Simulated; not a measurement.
# TmPb3, PBE: a self-consistent calculation at fixed positions

Program: an electronic-structure code (development build), plane waves with its own PAW datasets. The cell matches entry 1522333 of the Crystallography Open Database, at 0.993 times its volume per atom.

## Input

Lengths are in Å, energies in eV and positions fractional. Keys for the starting density, mixing and convergence are left out.

```yaml
crystal:
  lattice:
    - [4.78237, 0.0, 0.0]
    - [0.0, 4.78237, 0.0]
    - [0.0, 0.0, 4.78237]
  atoms:
    - { symbol: Tm, position: [0.0, 0.0, 0.0] }
    - { symbol: Pb, position: [0.0, 0.5, 0.5] }
    - { symbol: Pb, position: [0.5, 0.0, 0.5] }
    - { symbol: Pb, position: [0.5, 0.5, 0.0] }
kpoints:
  mp_grid: { grid: [4, 4, 4], shift: [0.5, 0.5, 0.5] }
magnetization:
  spin_polarized: false
scf:
  occupations: { method: fermi_dirac }
  lower_state_search: "off"
hamiltonian:
  pseudopotentials: { kind: paw }
  xc: pbe
basis:
  ecutwfc: 420
```

## Result

- Free energy: -48632.0098 eV per cell, -12158.0024 eV per atom (its zero depends on the PAW datasets)
- Energy extrapolated to zero smearing: -48631.8460 eV per cell
- Valence electrons: 65
- k-points at the start of the run: 4
- Spin: not polarised

Electrons near each atom are the smooth valence density's integral over a sphere (radii in Å: Tm 1.40, Pb 1.40). The spheres may overlap, only waves up to 11 Å⁻¹ are summed, and the values aren't ionic charges.

| Atom | Electrons |
|---|---|
| Tm 1 | 20.92 |
| Pb 2 | 12.06 |
| Pb 3 | 12.06 |
| Pb 4 | 12.06 |

Long-wave Fourier components of the smooth valence density, as its integral over the cell times exp(-iG·r), in electrons:

| h k l | d, Å | Re | Im |
|---|---|---|---|
| 0 0 1 | 4.782 | 8.64 | 0.00 |
| 0 1 0 | 4.782 | 8.64 | 0.00 |
| 1 0 0 | 4.782 | 8.64 | 0.00 |
| 0 1 1 | 3.382 | 8.37 | 0.00 |
| 0 1 -1 | 3.382 | 8.37 | 0.00 |
| 1 0 1 | 3.382 | 8.37 | 0.00 |
| 1 0 -1 | 3.382 | 8.37 | 0.00 |
| 1 1 0 | 3.382 | 8.37 | 0.00 |
| 1 -1 0 | 3.382 | 8.37 | 0.00 |
| 1 1 1 | 2.761 | 35.4 | 0.00 |
| 1 1 -1 | 2.761 | 35.4 | 0.00 |
| 1 -1 1 | 2.761 | 35.4 | 0.00 |
| 1 -1 -1 | 2.761 | 35.4 | 0.00 |
| 0 0 2 | 2.391 | 30.5 | 0.00 |

This state isn't known to be the ground state.
